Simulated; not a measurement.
# C2H6, r2SCAN: a self-consistent calculation at fixed positions

Program: an electronic-structure code (development build), plane waves with its own PAW datasets. The system is an isolated atom, molecule or cluster in a periodic box.

## Input

Lengths are in Å, energies in eV and positions fractional. Keys for the starting density, mixing and convergence are left out.

```yaml
crystal:
  lattice:
    - [12.701784, 0.0, 0.0]
    - [0.0, 13.025543, 0.0]
    - [0.0, 0.0, 12.649433]
  atoms:
    - { symbol: C, position: [0.520562844, 0.445509365, 0.484757863] }
    - { symbol: C, position: [0.465789319, 0.546282975, 0.512765476] }
    - { symbol: H, position: [0.518807407, 0.434128542, 0.405461221] }
    - { symbol: H, position: [0.596209906, 0.445621311, 0.514715055] }
    - { symbol: H, position: [0.474376112, 0.393753597, 0.525231269] }
    - { symbol: H, position: [0.516060201, 0.606246403, 0.496728031] }
    - { symbol: H, position: [0.403790094, 0.561678912, 0.451685573] }
    - { symbol: H, position: [0.434724094, 0.552951573, 0.594538779] }
kpoints:
  mp_grid: { grid: [1, 1, 1], shift: [0.0, 0.0, 0.0] }
magnetization:
  spin_polarized: false
scf:
  occupations: { method: fermi_dirac }
  lower_state_search: "off"
hamiltonian:
  pseudopotentials: { kind: paw }
  xc: r2scan
basis:
  ecutwfc: 500
```

## Result

- Free energy: -600.1240 eV per cell, -75.0155 eV per atom (its zero depends on the PAW datasets)
- Energy extrapolated to zero smearing: -600.1240 eV per cell
- Valence electrons: 14
- k-points at the start of the run: 1
- Spin: not polarised

Electrons near each atom are the smooth valence density's integral over a sphere (radii in Å: C 1.06, H 0.66). The spheres may overlap, only waves up to 11 Å⁻¹ are summed, and the values aren't ionic charges.

| Atom | Electrons |
|---|---|
| C 1 | 4.86 |
| C 2 | 4.65 |
| H 3 | 0.98 |
| H 4 | 0.96 |
| H 5 | 0.97 |
| H 6 | 0.97 |
| H 7 | 0.85 |
| H 8 | 0.86 |

Long-wave Fourier components of the smooth valence density, as its integral over the cell times exp(-iG·r), in electrons:

| h k l | d, Å | Re | Im |
|---|---|---|---|
| 0 1 0 | 13.025 | -12.6 | -0.22 |
| 1 0 0 | 12.702 | -13.1 | -0.66 |
| 0 0 1 | 12.649 | -13.2 | -0.12 |
| 1 1 0 | 9.094 | 12.5 | 0.87 |
| 1 -1 0 | 9.094 | 10.9 | 0.35 |
| 0 1 1 | 9.075 | 11.5 | 0.32 |
| 0 1 -1 | 9.075 | 12.2 | 0.10 |
| 1 0 1 | 8.963 | 12.5 | 0.71 |
| 1 0 -1 | 8.963 | 12.1 | 0.45 |
| 1 1 1 | 7.384 | -11.6 | -0.90 |
| 1 1 -1 | 7.384 | -12.0 | -0.65 |
| 1 -1 1 | 7.384 | -10.8 | -0.40 |
| 1 -1 -1 | 7.384 | -9.76 | -0.18 |
| 0 2 0 | 6.513 | 8.86 | 0.34 |

This state isn't known to be the ground state.
